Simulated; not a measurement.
# ClLuC4Bi2, r2SCAN: a self-consistent calculation at fixed positions

Program: an electronic-structure code (development build), plane waves with its own PAW datasets. The cell is a known structure type with other elements put in, at an estimated volume. It was generated, and needn't be a real material.

## Input

Lengths are in Å, energies in eV and positions fractional. Keys for the starting density, mixing and convergence are left out.

```yaml
crystal:
  lattice:
    - [3.803041, 0.0, 0.0]
    - [0.0, 3.803041, 0.0]
    - [0.0, 0.0, 8.809303]
  atoms:
    - { symbol: Cl, position: [0.0, 0.0, 0.5] }
    - { symbol: Lu, position: [0.0, 0.0, 0.0] }
    - { symbol: C, position: [0.5, 0.0, 0.848] }
    - { symbol: C, position: [0.0, 0.5, 0.848] }
    - { symbol: C, position: [0.5, 0.0, 0.152] }
    - { symbol: C, position: [0.0, 0.5, 0.152] }
    - { symbol: Bi, position: [0.5, 0.5, 0.7193] }
    - { symbol: Bi, position: [0.5, 0.5, 0.2807] }
kpoints:
  mp_grid: { grid: [5, 5, 2], shift: [0.0, 0.0, 0.0] }
magnetization:
  spin_polarized: false
scf:
  occupations: { method: fermi_dirac }
  lower_state_search: "off"
hamiltonian:
  pseudopotentials: { kind: paw }
  xc: r2scan
total_charge: 1
basis:
  ecutwfc: 500
```

## Result

- Free energy: -41654.9728 eV per cell, -5206.8716 eV per atom (its zero depends on the PAW datasets)
- Energy extrapolated to zero smearing: -41654.8804 eV per cell
- Valence electrons: 77
- k-points at the start of the run: 12
- Spin: not polarised

Electrons near each atom are the smooth valence density's integral over a sphere (radii in Å: Cl 1.28, Lu 1.40, C 1.06, Bi 1.40). The spheres may overlap, only waves up to 11 Å⁻¹ are summed, and the values aren't ionic charges.

| Atom | Electrons |
|---|---|
| Cl 1 | 6.13 |
| Lu 2 | 23.34 |
| C 3 | 3.60 |
| C 4 | 3.60 |
| C 5 | 3.60 |
| C 6 | 3.60 |
| Bi 7 | 12.94 |
| Bi 8 | 12.94 |

Long-wave Fourier components of the smooth valence density, as its integral over the cell times exp(-iG·r), in electrons:

| h k l | d, Å | Re | Im |
|---|---|---|---|
| 0 0 1 | 8.809 | 20.5 | 0.00 |
| 0 0 2 | 4.405 | 1.81 | 0.00 |
| 0 1 0 | 3.803 | 4.71 | 0.00 |
| 1 0 0 | 3.803 | 4.71 | 0.00 |
| 0 1 1 | 3.492 | 17.9 | 0.00 |
| 0 1 -1 | 3.492 | 17.9 | 0.00 |
| 1 0 1 | 3.492 | 17.9 | 0.00 |
| 1 0 -1 | 3.492 | 17.9 | 0.00 |
| 0 0 3 | 2.936 | 13.4 | 0.00 |
| 0 1 2 | 2.878 | 34.0 | 0.00 |
| 0 1 -2 | 2.878 | 34.0 | 0.00 |
| 1 0 2 | 2.878 | 34.0 | 0.00 |
| 1 0 -2 | 2.878 | 34.0 | 0.00 |
| 1 1 0 | 2.689 | 24.7 | 0.00 |

This state isn't known to be the ground state.
